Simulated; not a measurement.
# C4O4, r2SCAN: a self-consistent calculation at fixed positions

Program: an electronic-structure code (development build), plane waves with its own PAW datasets. The cell is strained, with displaced atoms. It was generated, and needn't be a real material.

## Input

Lengths are in Å, energies in eV and positions fractional. Keys for the starting density, mixing and convergence are left out.

```yaml
crystal:
  lattice:
    - [5.65125922, -0.10239306, -0.05512593]
    - [-0.10239306, 5.65276649, 0.01411641]
    - [-0.05512593, 0.01411641, 5.78958583]
  atoms:
    - { symbol: C, position: [0.9819717, 0.97650336, 0.95248845] }
    - { symbol: C, position: [0.54824741, 0.03977119, 0.44446568] }
    - { symbol: C, position: [0.43322273, 0.54685595, 0.02678004] }
    - { symbol: C, position: [0.05994538, 0.4677872, 0.55244114] }
    - { symbol: O, position: [0.07114261, 0.08248206, 0.08607932] }
    - { symbol: O, position: [0.48715559, 0.92379959, 0.57400994] }
    - { symbol: O, position: [0.56130072, 0.4441831, 0.91270622] }
    - { symbol: O, position: [0.92782779, 0.57093175, 0.44482723] }
kpoints:
  mp_grid: { grid: [3, 3, 3], shift: [0.5, 0.0, 0.0] }
magnetization:
  spin_polarized: false
scf:
  occupations: { method: fermi_dirac }
  lower_state_search: "off"
hamiltonian:
  pseudopotentials: { kind: paw }
  xc: r2scan
basis:
  ecutwfc: 500
```

## Result

- Free energy: -3272.8450 eV per cell, -409.1056 eV per atom (its zero depends on the PAW datasets)
- Energy extrapolated to zero smearing: -3272.8450 eV per cell
- Valence electrons: 40
- k-points at the start of the run: 14
- Spin: not polarised

Electrons near each atom are the smooth valence density's integral over a sphere (radii in Å: C 1.06, O 0.95). The spheres may overlap, only waves up to 11 Å⁻¹ are summed, and the values aren't ionic charges.

| Atom | Electrons |
|---|---|
| C 1 | 4.99 |
| C 2 | 5.23 |
| C 3 | 4.55 |
| C 4 | 4.68 |
| O 5 | 6.10 |
| O 6 | 6.18 |
| O 7 | 5.95 |
| O 8 | 5.99 |

Long-wave Fourier components of the smooth valence density, as its integral over the cell times exp(-iG·r), in electrons:

| h k l | d, Å | Re | Im |
|---|---|---|---|
| 0 0 1 | 5.789 | -0.50 | 0.98 |
| 0 1 0 | 5.650 | -0.38 | 0.23 |
| 1 0 0 | 5.648 | -0.51 | 0.46 |
| 1 0 -1 | 4.082 | 1.23 | 2.78 |
| 1 -1 0 | 4.069 | 0.74 | -1.52 |
| 0 1 1 | 4.052 | -0.74 | -6.90 |
| 0 1 -1 | 4.034 | 0.84 | -3.47 |
| 1 0 1 | 4.004 | -0.44 | -7.92 |
| 1 1 0 | 3.924 | -1.05 | -3.73 |
| 1 -1 -1 | 3.356 | 21.9 | 0.25 |
| 1 -1 1 | 3.302 | 20.9 | -1.15 |
| 1 1 -1 | 3.264 | 22.9 | -2.80 |
| 1 1 1 | 3.233 | 21.6 | -0.82 |
| 0 0 2 | 2.894 | 16.3 | -0.11 |

This state isn't known to be the ground state.
